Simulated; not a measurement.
# W4Zr2, PBE +U: a self-consistent calculation at fixed positions

Program: an electronic-structure code (development build), plane waves with its own PAW datasets. The cell is strained, with displaced atoms. It was generated, and needn't be a real material.

## Input

Lengths are in Å, energies in eV and positions fractional. Keys for the starting density, mixing and convergence are left out.

```yaml
crystal:
  lattice:
    - [0.090206, 3.75903, 3.558098]
    - [3.655694, 0.011437, 3.636867]
    - [3.80461, 3.986715, -0.137478]
  atoms:
    - { symbol: W, position: [0.612141, 0.647683, 0.623723] }
    - { symbol: W, position: [0.121498, 0.636306, 0.628715] }
    - { symbol: W, position: [0.663726, 0.607634, 0.100828] }
    - { symbol: W, position: [0.622679, 0.115493, 0.645471] }
    - { symbol: Zr, position: [0.004342, 1.1e-05, 0.999552] }
    - { symbol: Zr, position: [0.241202, 0.253593, 0.261172] }
kpoints:
  mp_grid: { grid: [4, 4, 4], shift: [0.0, 0.0, 0.0] }
magnetization:
  spin_polarized: true
  magnetic_field: 10.68
scf:
  occupations: { method: methfessel_paxton, width: 0.0522 }
hamiltonian:
  pseudopotentials: { kind: paw }
  xc: pbe
  hubbard:
    projectors: all-electron-ortho-atomic
    sites: [{ species: W, l: d, u: 3.9, j: 0.9 }]
basis:
  ecutwfc: 420
```

## Result

- Free energy: -49891.5677 eV per cell, -8315.2613 eV per atom (its zero depends on the PAW datasets)
- Energy extrapolated to zero smearing: -49891.5676 eV per cell
- Valence electrons: 80
- k-points at the start of the run: 36
- Spin: collinear, with every site's spin moment under 0.01 μB

Electrons near each atom are the smooth valence density's integral over a sphere (radii in Å: W 1.40, Zr 1.40). The spheres may overlap, only waves up to 11 Å⁻¹ are summed, and the values aren't ionic charges.

| Atom | Electrons |
|---|---|
| W 1 | 12.89 |
| W 2 | 13.01 |
| W 3 | 12.81 |
| W 4 | 12.91 |
| Zr 5 | 10.15 |
| Zr 6 | 10.11 |

Long-wave Fourier components of the smooth valence density, as its integral over the cell times exp(-iG·r), in electrons:

| h k l | d, Å | Re | Im |
|---|---|---|---|
| 0 0 1 | 4.508 | -4.59 | 8.38 |
| 1 1 1 | 4.295 | -6.04 | -5.77 |
| 0 1 0 | 4.279 | -4.86 | 7.02 |
| 1 0 0 | 4.165 | -4.00 | 6.61 |
| 1 0 1 | 3.857 | 0.65 | 0.00 |
| 0 1 1 | 3.679 | -3.77 | 0.50 |
| 1 1 0 | 3.662 | -2.00 | -0.38 |
| 1 1 2 | 2.749 | 10.6 | -3.36 |
| 0 1 -1 | 2.734 | 10.6 | -1.98 |
| 1 0 -1 | 2.613 | 10.3 | 3.89 |
| 2 1 1 | 2.583 | 9.55 | -1.63 |
| 1 -1 0 | 2.583 | 9.19 | -0.78 |
| 1 2 1 | 2.578 | 9.70 | 0.59 |
| 1 0 2 | 2.389 | 12.3 | 11.5 |

This state isn't known to be the ground state.
